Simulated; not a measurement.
# TbPb3, a composed functional: a self-consistent calculation at fixed positions

Program: an electronic-structure code (development build), plane waves with its own PAW datasets. The system is an isolated atom, molecule or cluster in a periodic box.

## Input

Lengths are in Å, energies in eV and positions fractional. Keys for the starting density, mixing and convergence are left out.

```yaml
crystal:
  lattice:
    - [16.277692, 0.0, 0.0]
    - [0.0, 14.816586, 0.0]
    - [0.0, 0.0, 15.188772]
  atoms:
    - { symbol: Tb, position: [0.53647349, 0.575558931, 0.589607573] }
    - { symbol: Pb, position: [0.620707834, 0.598060409, 0.392090464] }
    - { symbol: Pb, position: [0.634139014, 0.401939591, 0.499277682] }
    - { symbol: Pb, position: [0.365860986, 0.450547447, 0.607909536] }
kpoints:
  mp_grid: { grid: [1, 1, 1], shift: [0.0, 0.0, 0.0] }
magnetization:
  spin_polarized: false
scf:
  occupations: { method: fermi_dirac }
hamiltonian:
  pseudopotentials: { kind: paw }
  xc: { exchange: r2scan, correlation: pbesol }
basis:
  ecutwfc: 500
```

## Result

- Free energy: -45761.8983 eV per cell, -11440.4746 eV per atom (its zero depends on the PAW datasets)
- Energy extrapolated to zero smearing: -45761.6887 eV per cell
- Valence electrons: 61
- k-points at the start of the run: 1
- Spin: not polarised

Electrons near each atom are the smooth valence density's integral over a sphere (radii in Å: Tb 1.40, Pb 1.40). The spheres may overlap, only waves up to 11 Å⁻¹ are summed, and the values aren't ionic charges.

| Atom | Electrons |
|---|---|
| Tb 1 | 16.69 |
| Pb 2 | 11.90 |
| Pb 3 | 11.89 |
| Pb 4 | 11.88 |

Long-wave Fourier components of the smooth valence density, as its integral over the cell times exp(-iG·r), in electrons:

| h k l | d, Å | Re | Im |
|---|---|---|---|
| 1 0 0 | 16.278 | -46.0 | 13.6 |
| 0 0 1 | 15.189 | -50.5 | 9.56 |
| 0 1 0 | 14.817 | -51.5 | 4.02 |
| 1 0 1 | 11.105 | 48.0 | -21.4 |
| 1 0 -1 | 11.105 | 28.2 | -4.20 |
| 1 1 0 | 10.957 | 34.6 | -15.4 |
| 1 -1 0 | 10.957 | 43.5 | -4.17 |
| 0 1 1 | 10.606 | 45.6 | -11.4 |
| 0 1 -1 | 10.606 | 39.4 | 7.49 |
| 1 1 1 | 8.886 | -39.4 | 21.9 |
| 1 1 -1 | 8.886 | -20.5 | 4.40 |
| 1 -1 1 | 8.886 | -42.0 | 13.5 |
| 1 -1 -1 | 8.886 | -27.0 | -2.17 |
| 2 0 0 | 8.139 | 13.2 | -20.3 |

This state isn't known to be the ground state.
